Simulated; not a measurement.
# Y2Se6Cu2Cl2, r2SCAN: a self-consistent calculation at fixed positions

Program: an electronic-structure code (development build), plane waves with its own PAW datasets. The cell is a known structure type with other elements put in, at an estimated volume. It was generated, and needn't be a real material.

## Input

Lengths are in Å, energies in eV and positions fractional. Keys for the starting density, mixing and convergence are left out.

```yaml
crystal:
  lattice:
    - [4.10000984, 0.0, 0.0]
    - [2.05000442, -6.7849887, 0.0]
    - [0.0, 0.0, -10.28726183]
  atoms:
    - { symbol: "Y", position: [0.0, 0.0, 0.0] }
    - { symbol: "Y", position: [0.0, 0.0, 0.5] }
    - { symbol: Se, position: [0.63717, 0.72566, 0.95087] }
    - { symbol: Se, position: [0.36283, 0.27434, 0.45087] }
    - { symbol: Se, position: [0.36283, 0.27434, 0.04913] }
    - { symbol: Se, position: [0.63717, 0.72566, 0.54913] }
    - { symbol: Cu, position: [0.53155, 0.9369, 0.75] }
    - { symbol: Cu, position: [0.46845, 0.0631, 0.25] }
    - { symbol: Se, position: [0.0787, 0.8426, 0.25] }
    - { symbol: Se, position: [0.9213, 0.1574, 0.75] }
    - { symbol: Cl, position: [0.24967, 0.50066, 0.75] }
    - { symbol: Cl, position: [0.75033, 0.49934, 0.25] }
kpoints:
  mp_grid: { grid: [5, 3, 2], shift: [0.0, 0.5, 0.0] }
magnetization:
  spin_polarized: false
scf:
  occupations: { method: methfessel_paxton, width: 0.2384 }
  lower_state_search: "off"
hamiltonian:
  pseudopotentials: { kind: paw }
  xc: r2scan
basis:
  ecutwfc: 500
```

## Result

- Free energy: -56025.4845 eV per cell, -4668.7904 eV per atom (its zero depends on the PAW datasets)
- Energy extrapolated to zero smearing: -56025.4795 eV per cell
- Valence electrons: 170
- k-points at the start of the run: 16
- Spin: not polarised

Electrons near each atom are the smooth valence density's integral over a sphere (radii in Å: Y 1.40, Se 1.40, Cu 1.40, Cl 1.28). The spheres may overlap, only waves up to 11 Å⁻¹ are summed, and the values aren't ionic charges.

| Atom | Electrons |
|---|---|
| Y 1 | 8.89 |
| Y 2 | 8.89 |
| Se 3 | 14.92 |
| Se 4 | 14.92 |
| Se 5 | 14.92 |
| Se 6 | 14.92 |
| Cu 7 | 18.43 |
| Cu 8 | 18.43 |
| Se 9 | 15.01 |
| Se 10 | 15.01 |
| Cl 11 | 6.02 |
| Cl 12 | 6.02 |

Long-wave Fourier components of the smooth valence density, as its integral over the cell times exp(-iG·r), in electrons:

| h k l | d, Å | Re | Im |
|---|---|---|---|
| 0 1 0 | 6.785 | 45.9 | 0.00 |
| 0 1 1 | 5.664 | -6.88 | 0.00 |
| 0 1 -1 | 5.664 | 6.88 | 0.00 |
| 0 0 2 | 5.144 | -11.7 | 0.00 |
| 0 1 2 | 4.099 | -26.6 | 0.00 |
| 0 1 -2 | 4.099 | -26.6 | 0.00 |
| 1 0 0 | 3.925 | -28.6 | 0.00 |
| 1 1 0 | 3.925 | -28.6 | 0.00 |
| 1 1 1 | 3.667 | 20.1 | 0.00 |
| 1 1 -1 | 3.667 | -20.1 | 0.00 |
| 1 0 1 | 3.667 | -20.1 | 0.00 |
| 1 0 -1 | 3.667 | 20.1 | 0.00 |
| 0 2 0 | 3.393 | -12.3 | 0.00 |
| 0 2 1 | 3.222 | 3.76 | 0.00 |

This state isn't known to be the ground state.
